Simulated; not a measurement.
# ThS, PBE: a self-consistent calculation at fixed positions

Program: an electronic-structure code (development build), plane waves with its own PAW datasets. The cell is a known structure type with other elements put in, then strained and with its atoms displaced. It was generated, and needn't be a real material.

## Input

Lengths are in Å, energies in eV and positions fractional. Keys for the starting density, mixing and convergence are left out.

```yaml
crystal:
  lattice:
    - [0.007903, 2.810825, 2.761963]
    - [2.818938, 0.026594, 2.743272]
    - [2.863841, 2.837036, -0.018308]
  atoms:
    - { symbol: Th, position: [0.976081, 0.008474, 0.014953] }
    - { symbol: S, position: [0.448254, 0.527336, 0.489468] }
kpoints:
  mp_grid: { grid: [6, 6, 6], shift: [0.0, 0.0, 0.0] }
magnetization:
  spin_polarized: false
scf:
  occupations: { method: fermi_dirac }
  lower_state_search: "off"
hamiltonian:
  pseudopotentials: { kind: paw }
  xc: pbe
basis:
  ecutwfc: 420
```

## Result

- Free energy: -14139.2280 eV per cell, -7069.6140 eV per atom (its zero depends on the PAW datasets)
- Energy extrapolated to zero smearing: -14139.1973 eV per cell
- Valence electrons: 18
- k-points at the start of the run: 112
- Spin: not polarised

Electrons near each atom are the smooth valence density's integral over a sphere (radii in Å: Th 1.40, S 1.32). The spheres may overlap, only waves up to 11 Å⁻¹ are summed, and the values aren't ionic charges.

| Atom | Electrons |
|---|---|
| Th 1 | 8.71 |
| S 2 | 5.69 |

Long-wave Fourier components of the smooth valence density, as its integral over the cell times exp(-iG·r), in electrons:

| h k l | d, Å | Re | Im |
|---|---|---|---|
| 0 0 1 | 3.270 | 1.49 | -0.64 |
| 1 1 1 | 3.242 | 1.55 | -0.66 |
| 1 0 0 | 3.231 | 1.57 | -0.30 |
| 0 1 0 | 3.202 | 1.46 | 0.28 |
| 0 1 1 | 2.837 | 5.74 | -0.75 |
| 1 0 1 | 2.810 | 5.46 | 1.08 |
| 1 1 0 | 2.762 | 5.36 | 0.65 |
| 1 1 2 | 2.015 | 1.91 | 0.16 |
| 1 0 -1 | 1.992 | 1.78 | 0.46 |
| 1 -1 0 | 1.978 | 1.66 | 0.59 |
| 2 1 1 | 1.970 | 1.60 | 0.56 |
| 0 1 -1 | 1.969 | 1.70 | -0.15 |
| 1 2 1 | 1.966 | 1.72 | -0.01 |
| 0 1 2 | 1.720 | 0.03 | -0.08 |

This state isn't known to be the ground state.
